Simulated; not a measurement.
# O2Cl2Ti2, HSE06: a self-consistent calculation at fixed positions

Program: an electronic-structure code (development build), plane waves with its own PAW datasets. The cell is strained, with displaced atoms. It was generated, and needn't be a real material.

## Input

Lengths are in Å, energies in eV and positions fractional. Keys for the starting density, mixing and convergence are left out.

```yaml
crystal:
  lattice:
    - [3.74633, -0.003908, 0.030012]
    - [-0.003469, 3.403077, 0.002892]
    - [0.063773, 0.006922, 7.995826]
  atoms:
    - { symbol: O, position: [0.723638, 0.725173, 0.919535] }
    - { symbol: O, position: [0.252969, 0.284377, 0.048303] }
    - { symbol: Cl, position: [0.25282, 0.25173, 0.659532] }
    - { symbol: Cl, position: [0.773414, 0.715161, 0.326436] }
    - { symbol: Ti, position: [0.245999, 0.697237, 0.839148] }
    - { symbol: Ti, position: [0.76762, 0.182697, 0.128659] }
kpoints:
  mp_grid: { grid: [3, 3, 1], shift: [0, 0, 0] }
magnetization:
  spin_polarized: false
scf:
  occupations: { method: fermi_dirac, width: 0.0337 }
hamiltonian:
  pseudopotentials: { kind: paw }
  xc: hse06
basis:
  ecutwfc: 420
```

## Result

The hybrid ran on the mesh above. Its free energy and density were then corrected to a 5×5×3 mesh, by adding the change that a PBE run showed between the two meshes.

- Free energy: -8300.2316 eV per cell, -1383.3719 eV per atom (its zero depends on the PAW datasets)
- Valence electrons: 50
- k-points at the start of the run: 5
- Spin: not polarised

Electrons near each atom are the smooth valence density's integral over a sphere (radii in Å: O 0.95, Cl 1.28, Ti 1.40). The spheres may overlap, only waves up to 11 Å⁻¹ are summed, and the values aren't ionic charges.

| Atom | Electrons |
|---|---|
| O 1 | 5.75 |
| O 2 | 5.73 |
| Cl 3 | 6.46 |
| Cl 4 | 6.36 |
| Ti 5 | 11.44 |
| Ti 6 | 11.11 |

Long-wave Fourier components of the smooth valence density, as its integral over the cell times exp(-iG·r), in electrons:

| h k l | d, Å | Re | Im |
|---|---|---|---|
| 0 0 1 | 7.995 | 17.6 | 2.13 |
| 0 0 2 | 3.998 | -1.91 | 0.20 |
| 1 0 0 | 3.746 | 0.80 | -0.18 |
| 1 0 1 | 3.413 | 15.4 | -0.34 |
| 0 1 0 | 3.403 | -2.12 | 0.24 |
| 1 0 -1 | 3.372 | -15.9 | 2.56 |
| 0 1 1 | 3.133 | -8.35 | -4.54 |
| 0 1 -1 | 3.129 | 7.57 | 2.69 |
| 1 0 2 | 2.756 | 0.62 | 0.14 |
| 1 0 -2 | 2.712 | -2.31 | 1.66 |
| 0 0 3 | 2.665 | -2.81 | -1.94 |
| 0 1 2 | 2.594 | -21.4 | -8.74 |
| 0 1 -2 | 2.589 | 21.6 | 1.05 |
| 1 -1 0 | 2.522 | 1.61 | 5.02 |

This state isn't known to be the ground state.
